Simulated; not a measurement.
# RbO2F, LDA: a self-consistent calculation at fixed positions

Program: an electronic-structure code (development build), plane waves with its own PAW datasets. The system is an isolated atom, molecule or cluster in a periodic box.

## Input

Lengths are in Å, energies in eV and positions fractional. Keys for the starting density, mixing and convergence are left out.

```yaml
crystal:
  lattice:
    - [12.910411, 0.0, 0.0]
    - [0.0, 12.910411, 0.0]
    - [0.0, 0.0, 12.910411]
  atoms:
    - { symbol: Rb, position: [0.5, 0.5, 0.5] }
    - { symbol: O, position: [0.692907911, 0.5, 0.579249813] }
    - { symbol: O, position: [0.403546045, 0.667063151, 0.579249813] }
    - { symbol: F, position: [0.400714157, 0.328031876, 0.581576587] }
kpoints:
  mp_grid: { grid: [1, 1, 1], shift: [0.0, 0.0, 0.0] }
magnetization:
  spin_polarized: false
scf:
  occupations: { method: fermi_dirac }
  lower_state_search: "off"
hamiltonian:
  pseudopotentials: { kind: paw }
  xc: lda
basis:
  ecutwfc: 420
```

## Result

- Free energy: -5060.9814 eV per cell, -1265.2454 eV per atom (its zero depends on the PAW datasets)
- Energy extrapolated to zero smearing: -5060.5426 eV per cell
- Valence electrons: 28
- k-points at the start of the run: 1
- Spin: not polarised

Electrons near each atom are the smooth valence density's integral over a sphere (radii in Å: Rb 1.40, O 0.95, F 0.96). The spheres may overlap, only waves up to 11 Å⁻¹ are summed, and the values aren't ionic charges.

| Atom | Electrons |
|---|---|
| Rb 1 | 7.44 |
| O 2 | 5.10 |
| O 3 | 5.10 |
| F 4 | 6.43 |

Long-wave Fourier components of the smooth valence density, as its integral over the cell times exp(-iG·r), in electrons:

| h k l | d, Å | Re | Im |
|---|---|---|---|
| 0 0 1 | 12.910 | -24.9 | 9.35 |
| 0 1 0 | 12.910 | -20.4 | -1.10 |
| 1 0 0 | 12.910 | -20.9 | -1.99 |
| 0 1 1 | 9.129 | 19.0 | -4.97 |
| 0 1 -1 | 9.129 | 17.8 | 6.82 |
| 1 0 1 | 9.129 | 19.8 | -4.47 |
| 1 0 -1 | 9.129 | 17.8 | 7.85 |
| 1 1 0 | 9.129 | 14.1 | -1.09 |
| 1 -1 0 | 9.129 | 15.6 | -2.77 |
| 1 1 1 | 7.454 | -12.6 | 4.00 |
| 1 1 -1 | 7.454 | -13.3 | -2.07 |
| 1 -1 1 | 7.454 | -12.8 | 6.19 |
| 1 -1 -1 | 7.454 | -15.5 | -1.45 |
| 0 0 2 | 6.455 | 16.9 | -15.4 |

This state isn't known to be the ground state.
